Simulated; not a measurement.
# Sn2Ni4, PBE: a self-consistent calculation at fixed positions

Program: an electronic-structure code (development build), plane waves with its own PAW datasets. The cell is a known structure type with other elements put in, then strained and with its atoms displaced. It was generated, and needn't be a real material.

## Input

Lengths are in Å, energies in eV and positions fractional. Keys for the starting density, mixing and convergence are left out.

```yaml
crystal:
  lattice:
    - [0.127038, 3.290286, 3.354193]
    - [3.258153, 0.16014, 3.321091]
    - [3.271641, 3.270673, 0.146652]
  atoms:
    - { symbol: Sn, position: [0.000378, 0.996788, 0.001096] }
    - { symbol: Sn, position: [0.255412, 0.251231, 0.250329] }
    - { symbol: Ni, position: [0.623342, 0.60831, 0.617914] }
    - { symbol: Ni, position: [0.134226, 0.616026, 0.637205] }
    - { symbol: Ni, position: [0.605796, 0.613569, 0.152156] }
    - { symbol: Ni, position: [0.641065, 0.115713, 0.611139] }
kpoints:
  mp_grid: { grid: [5, 5, 5], shift: [0.5, 0.5, 0.0] }
magnetization:
  spin_polarized: false
scf:
  occupations: { method: fermi_dirac }
  lower_state_search: "off"
hamiltonian:
  pseudopotentials: { kind: paw }
  xc: pbe
basis:
  ecutwfc: 420
```

## Result

- Free energy: -35403.8522 eV per cell, -5900.6420 eV per atom (its zero depends on the PAW datasets)
- Energy extrapolated to zero smearing: -35403.8011 eV per cell
- Valence electrons: 100
- k-points at the start of the run: 63
- Spin: not polarised

Electrons near each atom are the smooth valence density's integral over a sphere (radii in Å: Sn 1.40, Ni 1.38). The spheres may overlap, only waves up to 11 Å⁻¹ are summed, and the values aren't ionic charges.

| Atom | Electrons |
|---|---|
| Sn 1 | 12.81 |
| Sn 2 | 12.87 |
| Ni 3 | 18.62 |
| Ni 4 | 18.71 |
| Ni 5 | 18.76 |
| Ni 6 | 18.70 |

Long-wave Fourier components of the smooth valence density, as its integral over the cell times exp(-iG·r), in electrons:

| h k l | d, Å | Re | Im |
|---|---|---|---|
| 1 1 1 | 3.887 | -13.1 | -9.75 |
| 1 0 0 | 3.688 | -12.7 | 10.5 |
| 0 0 1 | 3.661 | -14.0 | 9.17 |
| 0 1 0 | 3.638 | -13.3 | 9.79 |
| 1 1 0 | 3.259 | 4.99 | 0.87 |
| 0 1 1 | 3.198 | 1.16 | 0.15 |
| 1 0 1 | 3.195 | 3.18 | 0.11 |
| 2 1 1 | 2.346 | 12.8 | 0.18 |
| 1 2 1 | 2.321 | 13.0 | -3.58 |
| 1 1 2 | 2.310 | 12.6 | -1.17 |
| 1 0 -1 | 2.245 | 12.3 | -6.22 |
| 0 1 -1 | 2.222 | 12.1 | -0.07 |
| 1 -1 0 | 2.213 | 12.0 | 2.30 |
| 2 2 1 | 2.016 | 19.4 | -20.0 |

This state isn't known to be the ground state.
